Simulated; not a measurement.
# MnNbF6, r2SCAN: a self-consistent calculation at fixed positions

Program: an electronic-structure code (development build), plane waves with its own PAW datasets. The cell is strained, with displaced atoms. It was generated, and needn't be a real material.

## Input

Lengths are in Å, energies in eV and positions fractional. Keys for the starting density, mixing and convergence are left out.

```yaml
crystal:
  lattice:
    - [5.335041, 0.029167, 0.081129]
    - [-2.642261, 4.660342, 0.016125]
    - [0.055471, -3.058269, 4.907273]
  atoms:
    - { symbol: Mn, position: [0.487849, 0.007408, 0.500548] }
    - { symbol: Nb, position: [0.997723, 0.984139, 0.994565] }
    - { symbol: F, position: [0.358189, 0.484802, 0.238803] }
    - { symbol: F, position: [0.773164, 0.111457, 0.240108] }
    - { symbol: F, position: [0.130556, 0.880885, 0.226844] }
    - { symbol: F, position: [0.627348, 0.51226, 0.753912] }
    - { symbol: F, position: [0.21598, 0.890331, 0.761066] }
    - { symbol: F, position: [0.866179, 0.099097, 0.757615] }
kpoints:
  mp_grid: { grid: [4, 5, 4], shift: [0.5, 0.0, 0.5] }
magnetization:
  spin_polarized: true
scf:
  occupations: { method: gaussian, width: 0.0712 }
hamiltonian:
  pseudopotentials: { kind: paw }
  xc: r2scan
basis:
  ecutwfc: 500
```

## Result

- Free energy: -13333.2866 eV per cell, -1666.6608 eV per atom (its zero depends on the PAW datasets)
- Energy extrapolated to zero smearing: -13333.2866 eV per cell
- Valence electrons: 70
- k-points at the start of the run: 40
- Spin: collinear
- Total spin moment of the cell: about -4.0 μB

Electrons near each atom are the smooth valence density's integral over a sphere (radii in Å: Mn 1.40, Nb 1.40, F 0.96). The spheres may overlap, only waves up to 11 Å⁻¹ are summed, and the values aren't ionic charges. The spin moments are the program's own, from other spheres that don't overlap.

| Atom | Electrons | Spin moment, μB |
|---|---|---|
| Mn 1 | 13.85 | -4.25 |
| Nb 2 | 11.98 | 0.39 |
| F 3 | 6.73 | 0.00 |
| F 4 | 6.78 | -0.03 |
| F 5 | 6.80 | 0.01 |
| F 6 | 6.75 | -0.01 |
| F 7 | 6.83 | -0.03 |
| F 8 | 6.76 | 0.01 |

Long-wave Fourier components of the smooth valence density, as the integral over the cell of the density times exp(-iG·r), in electrons:

| h k l | d, Å | Re | Im |
|---|---|---|---|
| 0 0 1 | 4.942 | -0.28 | 0.40 |
| 1 0 0 | 4.488 | -0.72 | -0.97 |
| 0 1 -1 | 4.428 | -1.04 | 0.96 |
| 1 -1 0 | 4.386 | 0.61 | -2.10 |
| 0 1 0 | 3.997 | 26.6 | 0.68 |
| 1 -1 1 | 3.941 | 26.7 | 1.92 |
| 1 0 -1 | 3.876 | 26.6 | 0.10 |
| 1 0 1 | 2.954 | 11.6 | 0.38 |
| 0 1 -2 | 2.871 | 10.4 | -0.26 |
| 1 -1 -1 | 2.870 | 10.3 | -1.12 |
| 1 1 -1 | 2.703 | 3.99 | 0.41 |
| 1 -2 1 | 2.678 | 2.62 | 1.11 |
| 2 -1 0 | 2.667 | -1.22 | 1.10 |
| 0 1 1 | 2.531 | -4.09 | 1.99 |

This state isn't known to be the ground state.
